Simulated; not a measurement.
# Te2AgSbCdCl2, BLYP: a self-consistent calculation at fixed positions

Program: an electronic-structure code (development build), plane waves with its own PAW datasets. The cell is a stack of two films. It was generated, and needn't be a real material.

## Input

Lengths are in Å, energies in eV and positions fractional. Keys for the starting density, mixing and convergence are left out.

```yaml
crystal:
  lattice:
    - [7.932352, 0.182182, 0.067021]
    - [-0.093247, -4.229257, 0.049755]
    - [0.055546, -0.080566, 6.380817]
  atoms:
    - { symbol: Te, position: [0.288922, 0.583781, 0.267706] }
    - { symbol: Te, position: [0.798393, 0.605773, 0.244427] }
    - { symbol: Ag, position: [0.038608, 0.052443, 0.2609] }
    - { symbol: Sb, position: [0.550458, 0.095929, 0.260647] }
    - { symbol: Cd, position: [0.188924, 0.362174, 0.761791] }
    - { symbol: Cl, position: [0.940755, 0.879672, 0.744279] }
    - { symbol: Cl, position: [0.464297, 0.864567, 0.773363] }
kpoints:
  mp_grid: { grid: [3, 4, 3], shift: [0.0, 0.0, 0.5] }
magnetization:
  spin_polarized: false
scf:
  occupations: { method: methfessel_paxton, width: 0.018 }
  lower_state_search: "off"
hamiltonian:
  pseudopotentials: { kind: paw }
  xc: blyp
basis:
  ecutwfc: 420
```

## Result

- Free energy: -38541.9497 eV per cell, -5505.9928 eV per atom (its zero depends on the PAW datasets)
- Energy extrapolated to zero smearing: -38541.9496 eV per cell
- Valence electrons: 100
- k-points at the start of the run: 19
- Spin: not polarised

Electrons near each atom are the smooth valence density's integral over a sphere (radii in Å: Te 1.40, Ag 1.40, Sb 1.40, Cd 1.40, Cl 1.28). The spheres may overlap, only waves up to 11 Å⁻¹ are summed, and the values aren't ionic charges.

| Atom | Electrons |
|---|---|
| Te 1 | 14.11 |
| Te 2 | 14.14 |
| Ag 3 | 18.01 |
| Sb 4 | 12.94 |
| Cd 5 | 18.39 |
| Cl 6 | 6.10 |
| Cl 7 | 6.10 |

Long-wave Fourier components of the smooth valence density, as its integral over the cell times exp(-iG·r), in electrons:

| h k l | d, Å | Re | Im |
|---|---|---|---|
| 1 0 0 | 7.925 | 11.8 | -16.5 |
| 0 0 1 | 6.379 | -1.10 | -27.7 |
| 1 0 1 | 5.013 | 14.1 | 1.42 |
| 1 0 -1 | 4.926 | -14.7 | -0.54 |
| 0 1 0 | 4.225 | 0.38 | -2.80 |
| 2 0 0 | 3.963 | -1.34 | -6.78 |
| 1 -1 0 | 3.800 | 13.0 | 13.1 |
| 1 1 0 | 3.660 | -9.90 | 6.83 |
| 0 1 1 | 3.564 | 5.72 | -7.52 |
| 0 1 -1 | 3.483 | -7.91 | 7.26 |
| 2 0 1 | 3.393 | 3.16 | -5.98 |
| 2 0 -1 | 3.339 | -5.06 | 5.85 |
| 1 -1 -1 | 3.285 | 14.6 | -1.94 |
| 1 -1 1 | 3.245 | -14.5 | 1.93 |

This state isn't known to be the ground state.
